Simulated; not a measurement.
# MnSb, PBE: a self-consistent calculation at fixed positions

Program: an electronic-structure code (development build), plane waves with its own PAW datasets. The system is an isolated atom, molecule or cluster in a periodic box.

## Input

Lengths are in Å, energies in eV and positions fractional. Keys for the starting density, mixing and convergence are left out.

```yaml
crystal:
  lattice:
    - [8.69606, 0.0, 0.0]
    - [0.0, 8.781438, 0.0]
    - [0.0, 0.0, 8.51408]
  atoms:
    - { symbol: Mn, position: [0.373976, 0.950605, 0.26293] }
    - { symbol: Sb, position: [0.152044, 0.029037, 0.407919] }
kpoints:
  mp_grid: { grid: [1, 1, 1], shift: [0.0, 0.0, 0.0] }
magnetization:
  spin_polarized: false
scf:
  occupations: { method: fermi_dirac }
  lower_state_search: "off"
hamiltonian:
  pseudopotentials: { kind: paw }
  xc: pbe
basis:
  ecutwfc: 420
```

## Result

- Free energy: -10376.1956 eV per cell, -5188.0978 eV per atom (its zero depends on the PAW datasets)
- Energy extrapolated to zero smearing: -10376.0034 eV per cell
- Valence electrons: 30
- k-points at the start of the run: 1
- Spin: not polarised

Electrons near each atom are the smooth valence density's integral over a sphere (radii in Å: Mn 1.40, Sb 1.40). The spheres may overlap, only waves up to 11 Å⁻¹ are summed, and the values aren't ionic charges.

| Atom | Electrons |
|---|---|
| Mn 1 | 14.03 |
| Sb 2 | 13.01 |

Long-wave Fourier components of the smooth valence density, as its integral over the cell times exp(-iG·r), in electrons:

| h k l | d, Å | Re | Im |
|---|---|---|---|
| 0 1 0 | 8.781 | 27.2 | 1.74 |
| 1 0 0 | 8.696 | -1.83 | -21.6 |
| 0 0 1 | 8.514 | -12.9 | -21.7 |
| 1 1 0 | 6.179 | -0.56 | -23.8 |
| 1 -1 0 | 6.179 | -2.66 | -15.5 |
| 0 1 1 | 6.113 | -8.98 | -18.1 |
| 0 1 -1 | 6.113 | -14.5 | 21.3 |
| 1 0 1 | 6.084 | -20.7 | 14.9 |
| 1 0 -1 | 6.084 | 10.1 | 4.37 |
| 1 1 1 | 5.001 | -21.1 | 13.1 |
| 1 1 -1 | 5.001 | 13.7 | 7.22 |
| 1 -1 1 | 5.001 | -16.9 | 14.1 |
| 1 -1 -1 | 5.001 | 4.66 | 0.95 |
| 0 2 0 | 4.391 | 20.7 | 3.04 |

This state isn't known to be the ground state.
